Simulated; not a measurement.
# HoS2Cs, PBE: a self-consistent calculation at fixed positions

Program: an electronic-structure code (development build), plane waves with its own PAW datasets. The cell is a known structure type with other elements put in, then strained and with its atoms displaced. It was generated, and needn't be a real material.

## Input

Lengths are in Å, energies in eV and positions fractional. Keys for the starting density, mixing and convergence are left out.

```yaml
crystal:
  lattice:
    - [2.007521, 3.646295, -0.056817]
    - [-1.906748, 3.588114, -0.003967]
    - [-0.133278, -2.477665, 7.69816]
  atoms:
    - { symbol: Ho, position: [0.452391, 0.537781, 0.478624] }
    - { symbol: S, position: [0.185847, 0.255836, 0.722387] }
    - { symbol: S, position: [0.753304, 0.851874, 0.295001] }
    - { symbol: Cs, position: [0.006765, 0.025224, 0.003776] }
kpoints:
  mp_grid: { grid: [5, 5, 3], shift: [0.0, 0.0, 0.5] }
magnetization:
  spin_polarized: false
scf:
  occupations: { method: fermi_dirac }
  lower_state_search: "off"
hamiltonian:
  pseudopotentials: { kind: paw }
  xc: pbe
basis:
  ecutwfc: 420
```

## Result

- Free energy: -18797.5695 eV per cell, -4699.3924 eV per atom (its zero depends on the PAW datasets)
- Energy extrapolated to zero smearing: -18797.2173 eV per cell
- Valence electrons: 42
- k-points at the start of the run: 38
- Spin: not polarised

Electrons near each atom are the smooth valence density's integral over a sphere (radii in Å: Ho 1.40, S 1.32, Cs 1.40). The spheres may overlap, only waves up to 11 Å⁻¹ are summed, and the values aren't ionic charges.

| Atom | Electrons |
|---|---|
| Ho 1 | 18.89 |
| S 2 | 5.26 |
| S 3 | 5.45 |
| Cs 4 | 6.76 |

Long-wave Fourier components of the smooth valence density, as its integral over the cell times exp(-iG·r), in electrons:

| h k l | d, Å | Re | Im |
|---|---|---|---|
| 0 0 1 | 7.675 | -14.1 | -2.57 |
| 0 0 2 | 3.837 | 12.7 | 4.66 |
| 1 1 -1 | 3.581 | -13.0 | 0.52 |
| 1 1 0 | 3.433 | 12.8 | 1.01 |
| 1 0 0 | 3.428 | -8.79 | -4.18 |
| 0 1 0 | 3.371 | -8.58 | 2.20 |
| 1 0 -1 | 3.363 | 11.8 | 0.76 |
| 0 1 -1 | 3.248 | 10.9 | -3.93 |
| 1 1 -2 | 3.085 | 22.4 | -3.54 |
| 0 1 1 | 2.947 | 20.2 | -3.65 |
| 1 0 1 | 2.939 | 19.6 | 6.01 |
| 1 1 1 | 2.821 | -7.00 | -3.77 |
| 1 0 -2 | 2.820 | -9.23 | -0.04 |
| 0 1 -2 | 2.716 | -8.01 | 5.69 |

This state isn't known to be the ground state.
